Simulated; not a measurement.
# O2FeNa, r2SCAN: a self-consistent calculation at fixed positions

Program: an electronic-structure code (development build), plane waves with its own PAW datasets. The cell is a known structure type with other elements put in, at an estimated volume. It was generated, and needn't be a real material.

## Input

Lengths are in Å, energies in eV and positions fractional. Keys for the starting density, mixing and convergence are left out.

```yaml
crystal:
  lattice:
    - [0.0, 2.90930975, 0.0]
    - [2.71094708, -1.45465487, 0.0]
    - [-0.71953514, 1.45465487, -5.32627408]
  atoms:
    - { symbol: O, position: [0.278, 0.761, 0.205] }
    - { symbol: O, position: [0.722, 0.239, 0.795] }
    - { symbol: Fe, position: [0.0, 0.0, 0.0] }
    - { symbol: Na, position: [0.5, 0.5, 0.5] }
kpoints:
  mp_grid: { grid: [7, 7, 4], shift: [0.5, 0.0, 0.5] }
magnetization:
  spin_polarized: false
scf:
  occupations: { method: fermi_dirac }
  lower_state_search: "off"
hamiltonian:
  pseudopotentials: { kind: paw }
  xc: r2scan
basis:
  ecutwfc: 500
```

## Result

- Free energy: -7111.8925 eV per cell, -1777.9731 eV per atom (its zero depends on the PAW datasets)
- Energy extrapolated to zero smearing: -7111.8014 eV per cell
- Valence electrons: 37
- k-points at the start of the run: 98
- Spin: not polarised

Electrons near each atom are the smooth valence density's integral over a sphere (radii in Å: O 0.95, Fe 1.40, Na 1.40). The spheres may overlap, only waves up to 11 Å⁻¹ are summed, and the values aren't ionic charges.

| Atom | Electrons |
|---|---|
| O 1 | 5.67 |
| O 2 | 5.67 |
| Fe 3 | 16.00 |
| Na 4 | 8.54 |

Long-wave Fourier components of the smooth valence density, as the integral over the cell of the density times exp(-iG·r), in electrons:

| h k l | d, Å | Re | Im |
|---|---|---|---|
| 0 0 1 | 5.326 | 9.20 | 0.00 |
| 0 1 0 | 2.687 | 4.81 | 0.00 |
| 0 0 2 | 2.663 | 9.84 | 0.00 |
| 0 1 -1 | 2.539 | 8.97 | 0.00 |
| 1 0 0 | 2.524 | 2.62 | 0.00 |
| 1 -1 1 | 2.524 | 2.62 | 0.00 |
| 1 0 1 | 2.452 | 8.43 | 0.00 |
| 1 -1 0 | 2.452 | 8.43 | 0.00 |
| 0 1 1 | 2.279 | 22.2 | 0.00 |
| 1 -1 2 | 2.142 | 20.5 | 0.00 |
| 1 0 -1 | 2.142 | 20.5 | 0.00 |
| 0 1 -2 | 2.032 | -0.46 | 0.00 |
| 1 -1 -1 | 2.016 | 0.85 | 0.00 |
| 1 0 2 | 2.016 | 0.85 | 0.00 |

This state isn't known to be the ground state. Spin polarisation was switched off, and a magnetic state may lie much lower.
